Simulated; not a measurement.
# Cu2O4H4, r2SCAN +U: a self-consistent calculation at fixed positions

Program: an electronic-structure code (development build), plane waves with its own PAW datasets. The cell is a known structure type with other elements put in, at an estimated volume. It was generated, and needn't be a real material.

## Input

Lengths are in Å, energies in eV and positions fractional. Keys for the starting density, mixing and convergence are left out.

```yaml
crystal:
  lattice:
    - [3.17542431, 0.0, 4.67762723]
    - [-1.58771215, 2.74999934, 0.0]
    - [3.17542431, 0.0, -4.67762723]
  atoms:
    - { symbol: Cu, position: [0.0, 0.0, 0.0] }
    - { symbol: Cu, position: [0.5, 0.0, 0.5] }
    - { symbol: O, position: [0.2743, 0.6667, 0.059] }
    - { symbol: O, position: [0.7743, 0.6667, 0.559] }
    - { symbol: O, position: [0.2257, 0.3333, 0.441] }
    - { symbol: O, position: [0.7257, 0.3333, 0.941] }
    - { symbol: H, position: [0.3935, 0.6667, 0.9398] }
    - { symbol: H, position: [0.8935, 0.6667, 0.4398] }
    - { symbol: H, position: [0.1065, 0.3333, 0.5602] }
    - { symbol: H, position: [0.6065, 0.3333, 0.0602] }
kpoints:
  mp_grid: { grid: [4, 7, 4], shift: [0.0, 0.5, 0.0] }
magnetization:
  spin_polarized: true
scf:
  occupations: { method: fermi_dirac }
hamiltonian:
  pseudopotentials: { kind: paw }
  xc: r2scan
  hubbard:
    projectors: all-electron-ortho-atomic
    sites:
      - { species: Cu, l: d, u_eff: 4.82 }
      - { species: O, l: p, u_eff: 4.18 }
basis:
  ecutwfc: 500
```

## Result

- Free energy: -15589.6875 eV per cell, -1558.9687 eV per atom (its zero depends on the PAW datasets)
- Energy extrapolated to zero smearing: -15589.6875 eV per cell
- Valence electrons: 66
- k-points at the start of the run: 58 (the crystal's symmetry wasn't imposed)
- Spin: collinear
- Total spin moment of the cell: about 2.0 μB

Electrons near each atom are the smooth valence density's integral over a sphere (radii in Å: Cu 1.40, O 0.95, H 0.66). The spheres may overlap, only waves up to 11 Å⁻¹ are summed, and the values aren't ionic charges. The spin moments are the program's own, from other spheres that don't overlap.

| Atom | Electrons | Spin moment, μB |
|---|---|---|
| Cu 1 | 18.53 | 0.87 |
| Cu 2 | 18.53 | 0.87 |
| O 3 | 5.81 | 0.04 |
| O 4 | 5.81 | 0.04 |
| O 5 | 5.81 | 0.04 |
| O 6 | 5.81 | 0.04 |
| H 7 | 0.73 | 0.00 |
| H 8 | 0.73 | 0.00 |
| H 9 | 0.73 | 0.00 |
| H 10 | 0.73 | 0.00 |

Long-wave Fourier components of the smooth valence density, as the integral over the cell of the density times exp(-iG·r), in electrons:

| h k l | d, Å | Re | Im |
|---|---|---|---|
| 1 0 -1 | 4.678 | 35.3 | 0.00 |
| 0 1 -1 | 3.007 | 0.03 | 0.00 |
| 1 -1 0 | 3.007 | -0.03 | 0.00 |
| 0 1 0 | 2.750 | 18.2 | 0.00 |
| 1 0 1 | 2.750 | 18.2 | 0.00 |
| 1 -1 1 | 2.750 | 18.2 | 0.00 |
| 1 1 -1 | 2.371 | 37.7 | 0.00 |
| 1 -1 -1 | 2.371 | 11.5 | 0.00 |
| 0 0 2 | 2.371 | 37.6 | 0.00 |
| 2 0 0 | 2.371 | 11.6 | 0.00 |
| 0 1 -2 | 2.371 | 11.5 | 0.00 |
| 2 -1 0 | 2.371 | 37.7 | 0.00 |
| 2 0 -2 | 2.339 | 12.8 | 0.00 |
| 2 -1 -1 | 2.225 | -0.14 | 0.00 |

This state isn't known to be the ground state.
